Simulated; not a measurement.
# Pt5AsNb, r2SCANh: a self-consistent calculation at fixed positions

Program: an electronic-structure code (development build), plane waves with its own PAW datasets. The cell is a known structure type with other elements put in, then strained and with its atoms displaced. It was generated, and needn't be a real material.

## Input

Lengths are in Å, energies in eV and positions fractional. Keys for the starting density, mixing and convergence are left out.

```yaml
crystal:
  lattice:
    - [3.814675, 0.021439, -0.023064]
    - [0.021439, 3.844152, -0.007024]
    - [-0.041611, -0.012673, 6.870048]
  atoms:
    - { symbol: Pt, position: [0.978199, 0.463532, 0.268275] }
    - { symbol: Pt, position: [0.509958, 0.006804, 0.274353] }
    - { symbol: Pt, position: [0.988996, 0.493484, 0.721913] }
    - { symbol: Pt, position: [0.520629, 0.013765, 0.730605] }
    - { symbol: Pt, position: [0.970029, 0.05583, 0.970205] }
    - { symbol: As, position: [0.044053, 0.970915, 0.498689] }
    - { symbol: Nb, position: [0.522648, 0.497613, 0.98826] }
kpoints:
  mp_grid: { grid: [3, 3, 2], shift: [0, 0, 0] }
magnetization:
  spin_polarized: false
scf:
  occupations: { method: fermi_dirac }
hamiltonian:
  pseudopotentials: { kind: paw }
  xc: r2scanh
basis:
  ecutwfc: 500
```

## Result

The hybrid ran on the mesh above. Its free energy and density were then corrected to a 5×5×3 mesh, by adding the change that an r2SCAN run showed between the two meshes.

- Free energy: -72104.2455 eV per cell, -10300.6065 eV per atom (its zero depends on the PAW datasets)
- Valence electrons: 118
- k-points at the start of the run: 10
- Spin: not polarised

Electrons near each atom are the smooth valence density's integral over a sphere (radii in Å: Pt 1.40, As 1.40, Nb 1.40). The spheres may overlap, only waves up to 11 Å⁻¹ are summed, and the values aren't ionic charges.

| Atom | Electrons |
|---|---|
| Pt 1 | 17.47 |
| Pt 2 | 17.44 |
| Pt 3 | 17.66 |
| Pt 4 | 17.71 |
| Pt 5 | 17.84 |
| As 6 | 14.96 |
| Nb 7 | 11.83 |

Long-wave Fourier components of the smooth valence density, as its integral over the cell times exp(-iG·r), in electrons:

| h k l | d, Å | Re | Im |
|---|---|---|---|
| 0 0 1 | 6.870 | 4.36 | 3.62 |
| 0 1 0 | 3.844 | 15.3 | -7.77 |
| 1 0 0 | 3.814 | 15.4 | 5.73 |
| 0 0 2 | 3.435 | -16.8 | 5.09 |
| 0 1 -1 | 3.360 | -5.96 | -6.82 |
| 1 0 -1 | 3.352 | -5.87 | 4.06 |
| 0 1 1 | 3.349 | -7.76 | -4.28 |
| 1 0 1 | 3.318 | -6.84 | 7.11 |
| 1 1 0 | 2.723 | -13.5 | -4.73 |
| 1 -1 0 | 2.692 | -16.4 | 1.14 |
| 1 0 -2 | 2.568 | 12.5 | -4.48 |
| 0 1 -2 | 2.566 | 9.66 | -2.13 |
| 0 1 2 | 2.557 | 12.5 | 6.25 |
| 1 1 -1 | 2.541 | 13.3 | -2.78 |

This state isn't known to be the ground state.
